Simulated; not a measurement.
# Pt2Si2Tm, r2SCAN: a self-consistent calculation at fixed positions

Program: an electronic-structure code (development build), plane waves with its own PAW datasets. The cell is a slab in vacuum. It was generated, and needn't be a real material.

## Input

Lengths are in Å, energies in eV and positions fractional. Keys for the starting density, mixing and convergence are left out.

```yaml
crystal:
  lattice:
    - [5.600409, 0.0, 0.0]
    - [1.440574, -3.743018, 0.0]
    - [0.0, 0.0, 19.75567561]
  atoms:
    - { symbol: Pt, position: [0.566565, 0.17504, 0.45782267] }
    - { symbol: Pt, position: [0.696339, 0.641202, 0.54623373] }
    - { symbol: Si, position: [0.538922, 0.174787, 0.5697439] }
    - { symbol: Si, position: [0.804367, 0.579348, 0.4302561] }
    - { symbol: Tm, position: [0.152519, 0.863644, 0.49728825], spin: 2.0 }
kpoints:
  mp_grid: { grid: [4, 5, 1], shift: [0.5, 0.5, 0.0] }
magnetization:
  spin_polarized: true
scf:
  occupations: { method: fermi_dirac }
hamiltonian:
  pseudopotentials: { kind: paw }
  xc: r2scan
efield:
  axis: 3
  dipole_correction: true
  amplitude: 0.275
basis:
  ecutwfc: 500
```

## Result

- Free energy: -39274.6770 eV per cell, -7854.9354 eV per atom (its zero depends on the PAW datasets)
- Energy extrapolated to zero smearing: -39274.5864 eV per cell
- Valence electrons: 67
- k-points at the start of the run: 10
- Spin: collinear
- Total spin moment of the cell: about 1.7 μB

Electrons near each atom are the smooth valence density's integral over a sphere (radii in Å: Pt 1.40, Si 1.40, Tm 1.40). The spheres may overlap, only waves up to 11 Å⁻¹ are summed, and the values aren't ionic charges. The spin moments are the program's own, from other spheres that don't overlap.

| Atom | Electrons | Spin moment, μB |
|---|---|---|
| Pt 1 | 17.34 | 0.01 |
| Pt 2 | 17.50 | 0.01 |
| Si 3 | 4.33 | 0.00 |
| Si 4 | 3.54 | 0.01 |
| Tm 5 | 20.71 | 1.58 |

Long-wave Fourier components of the smooth valence density, as its integral over the cell times exp(-iG·r), in electrons:

| h k l | d, Å | Re | Im |
|---|---|---|---|
| 0 0 1 | 19.756 | -63.9 | 0.00 |
| 0 0 2 | 9.878 | 55.4 | 0.07 |
| 0 0 3 | 6.585 | -43.8 | -0.28 |
| 1 0 0 | 5.227 | -9.16 | 7.43 |
| 1 0 1 | 5.053 | 6.20 | -5.59 |
| 1 0 -1 | 5.053 | 10.1 | -6.71 |
| 0 0 4 | 4.939 | 31.6 | 0.67 |
| 1 0 2 | 4.620 | -1.62 | 1.36 |
| 1 0 -2 | 4.620 | -9.20 | 4.00 |
| 1 0 3 | 4.094 | -3.76 | 4.42 |
| 1 0 -3 | 4.094 | 6.80 | -0.19 |
| 0 0 5 | 3.951 | -20.7 | -1.22 |
| 1 1 0 | 3.746 | 8.12 | 0.69 |
| 0 1 0 | 3.743 | 8.37 | 11.0 |

This state isn't known to be the ground state. An open f shell has many self-consistent states, and a run often ends in a higher one.
